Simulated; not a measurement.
# Sc6Te7, a composed functional: a self-consistent calculation at fixed positions

Program: an electronic-structure code (development build), plane waves with its own PAW datasets. The cell is a crystal's, with a point defect. It was generated, and needn't be a real material.

## Input

Lengths are in Å, energies in eV and positions fractional. Keys for the starting density, mixing and convergence are left out.

```yaml
crystal:
  lattice:
    - [-4.368814, 4.586586, 4.726352]
    - [4.587148, -4.241116, 4.599217]
    - [4.603648, 4.475951, -4.380882]
  atoms:
    - { symbol: Sc, position: [0.202103, 0.60408, 0.387416] }
    - { symbol: Sc, position: [0.366361, 0.261395, 0.627385] }
    - { symbol: Sc, position: [0.683663, 0.812715, 0.076059] }
    - { symbol: Sc, position: [0.088699, 0.762561, 0.811904] }
    - { symbol: Sc, position: [0.612458, 0.365026, 0.310707] }
    - { symbol: Sc, position: [0.834093, 0.13123, 0.712791] }
    - { symbol: Te, position: [0.902461, 0.562245, 0.068929] }
    - { symbol: Te, position: [0.425867, 0.987515, 0.322722] }
    - { symbol: Te, position: [0.961439, 0.87059, 0.474301] }
    - { symbol: Te, position: [0.409833, 0.551155, 0.075878] }
    - { symbol: Te, position: [0.700921, 0.679305, 0.711767] }
    - { symbol: Te, position: [0.995721, 0.331795, 0.558795] }
    - { symbol: Te, position: [0.480864, 0.973547, 0.827621] }
kpoints:
  mp_grid: { grid: [3, 3, 3], shift: [0.0, 0.5, 0.5] }
magnetization:
  spin_polarized: false
scf:
  occupations: { method: gaussian, width: 0.0545 }
  lower_state_search: "off"
hamiltonian:
  pseudopotentials: { kind: paw }
  xc:
    exchange: { pbe: { weight: 1.0, kappa: 0.507, mu: 0.1135 } }
    correlation: pbe
basis:
  ecutwfc: 420
```

## Result

- Free energy: -60782.5467 eV per cell, -4675.5805 eV per atom (its zero depends on the PAW datasets)
- Energy extrapolated to zero smearing: -60782.5403 eV per cell
- Valence electrons: 178
- k-points at the start of the run: 14
- Spin: not polarised

Electrons near each atom are the smooth valence density's integral over a sphere (radii in Å: Sc 1.40, Te 1.40). The spheres may overlap, only waves up to 11 Å⁻¹ are summed, and the values aren't ionic charges.

| Atom | Electrons |
|---|---|
| Sc 1 | 9.38 |
| Sc 2 | 9.30 |
| Sc 3 | 9.68 |
| Sc 4 | 9.43 |
| Sc 5 | 9.32 |
| Sc 6 | 9.47 |
| Te 7 | 14.19 |
| Te 8 | 14.13 |
| Te 9 | 14.17 |
| Te 10 | 14.22 |
| Te 11 | 14.22 |
| Te 12 | 14.24 |
| Te 13 | 14.15 |

Long-wave Fourier components of the smooth valence density, as its integral over the cell times exp(-iG·r), in electrons:

| h k l | d, Å | Re | Im |
|---|---|---|---|
| 1 0 0 | 6.731 | -5.25 | 11.7 |
| 0 1 0 | 6.681 | -5.47 | 24.5 |
| 0 0 1 | 6.601 | -12.2 | 9.40 |
| 1 0 -1 | 6.391 | -11.8 | -3.30 |
| 1 -1 0 | 6.286 | -7.78 | -5.32 |
| 0 1 -1 | 6.255 | -17.3 | 8.67 |
| 1 1 -1 | 4.649 | -13.8 | 5.08 |
| 1 -1 -1 | 4.587 | 4.71 | -4.67 |
| 1 -1 1 | 4.518 | -9.35 | 9.10 |
| 1 1 0 | 3.964 | -20.0 | 4.25 |
| 0 1 1 | 3.918 | -9.74 | 34.1 |
| 1 0 1 | 3.906 | -28.3 | 17.2 |
| 2 0 -1 | 3.776 | -9.92 | 6.13 |
| 2 -1 0 | 3.718 | -0.67 | 15.4 |

This state isn't known to be the ground state.
